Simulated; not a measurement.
# Te6Ge2Mn6, a composed functional +U: a self-consistent calculation at fixed positions

Program: an electronic-structure code (development build), plane waves with its own PAW datasets. The cell is a known structure type with other elements put in, at an estimated volume. It was generated, and needn't be a real material.

## Input

Lengths are in Å, energies in eV and positions fractional. Keys for the starting density, mixing and convergence are left out.

```yaml
crystal:
  lattice:
    - [4.332388, 6.11391, 0.0]
    - [4.332388, -6.11391, 0.0]
    - [3.670249, 0.0, -7.098814]
  atoms:
    - { symbol: Te, position: [0.6384, 0.6384, 0.1225] }
    - { symbol: Te, position: [0.3616, 0.3616, 0.8775] }
    - { symbol: Ge, position: [0.8923, 0.8923, 0.1395] }
    - { symbol: Ge, position: [0.1077, 0.1077, 0.8605] }
    - { symbol: Mn, position: [0.5, 0.0, 0.0] }
    - { symbol: Mn, position: [0.0, 0.5, 0.0] }
    - { symbol: Mn, position: [0.7896, 0.7896, 0.6775] }
    - { symbol: Mn, position: [0.2104, 0.2104, 0.3225] }
    - { symbol: Mn, position: [0.3405, 0.6595, 0.5] }
    - { symbol: Mn, position: [0.6595, 0.3405, 0.5] }
    - { symbol: Te, position: [0.0527, 0.7521, 0.2965] }
    - { symbol: Te, position: [0.2479, 0.9473, 0.7035] }
    - { symbol: Te, position: [0.9473, 0.2479, 0.7035] }
    - { symbol: Te, position: [0.7521, 0.0527, 0.2965] }
kpoints:
  mp_grid: { grid: [3, 3, 3], shift: [0.0, 0.0, 0.0] }
magnetization:
  spin_polarized: false
scf:
  occupations: { method: fermi_dirac }
  lower_state_search: "off"
hamiltonian:
  pseudopotentials: { kind: paw }
  xc: { exchange: rpw86, correlation: pbe }
  hubbard:
    projectors: all-electron-ortho-atomic
    sites: [{ species: Mn, l: d, u_eff: 5.58 }]
basis:
  ecutwfc: 420
```

## Result

- Free energy: -74338.9113 eV per cell, -5309.9222 eV per atom (its zero depends on the PAW datasets)
- Energy extrapolated to zero smearing: -74338.8932 eV per cell
- Valence electrons: 214
- k-points at the start of the run: 10
- Spin: not polarised

Electrons near each atom are the smooth valence density's integral over a sphere (radii in Å: Te 1.40, Ge 1.40, Mn 1.40). The spheres may overlap, only waves up to 11 Å⁻¹ are summed, and the values aren't ionic charges.

| Atom | Electrons |
|---|---|
| Te 1 | 14.28 |
| Te 2 | 14.28 |
| Ge 3 | 14.17 |
| Ge 4 | 14.17 |
| Mn 5 | 13.85 |
| Mn 6 | 13.85 |
| Mn 7 | 13.79 |
| Mn 8 | 13.79 |
| Mn 9 | 13.85 |
| Mn 10 | 13.85 |
| Te 11 | 14.32 |
| Te 12 | 14.32 |
| Te 13 | 14.32 |
| Te 14 | 14.32 |

Eigenvalues of the Hubbard occupation matrices (for one spin):

- Mn 5 3d: 0.03 0.04 0.97 0.98 0.98
- Mn 6 3d: 0.03 0.04 0.97 0.98 0.98
- Mn 7 3d: 0.03 0.03 0.96 0.97 0.99
- Mn 8 3d: 0.03 0.03 0.96 0.97 0.99
- Mn 9 3d: 0.02 0.04 0.97 0.98 0.98
- Mn 10 3d: 0.02 0.04 0.97 0.98 0.98

Long-wave Fourier components of the smooth valence density, as its integral over the cell times exp(-iG·r), in electrons:

| h k l | d, Å | Re | Im |
|---|---|---|---|
| 0 0 1 | 7.099 | 8.36 | 0.00 |
| 1 0 0 | 6.514 | 20.6 | 0.00 |
| 0 1 0 | 6.514 | 20.6 | 0.00 |
| 0 1 1 | 6.131 | 24.7 | 0.00 |
| 1 0 1 | 6.131 | 24.7 | 0.00 |
| 1 -1 0 | 6.114 | 23.8 | 0.00 |
| 1 -1 1 | 4.633 | 11.6 | 0.00 |
| 1 -1 -1 | 4.633 | 11.6 | 0.00 |
| 1 1 1 | 4.314 | -10.7 | 0.00 |
| 0 1 -1 | 4.075 | -13.2 | 0.00 |
| 1 0 -1 | 4.075 | -13.2 | 0.00 |
| 1 1 0 | 3.848 | -4.53 | 0.00 |
| 0 1 2 | 3.798 | 2.57 | 0.00 |
| 1 0 2 | 3.798 | 2.57 | 0.00 |

A later search on this cell and these settings reached a state 121 meV per atom lower, so the state above isn't the ground state.
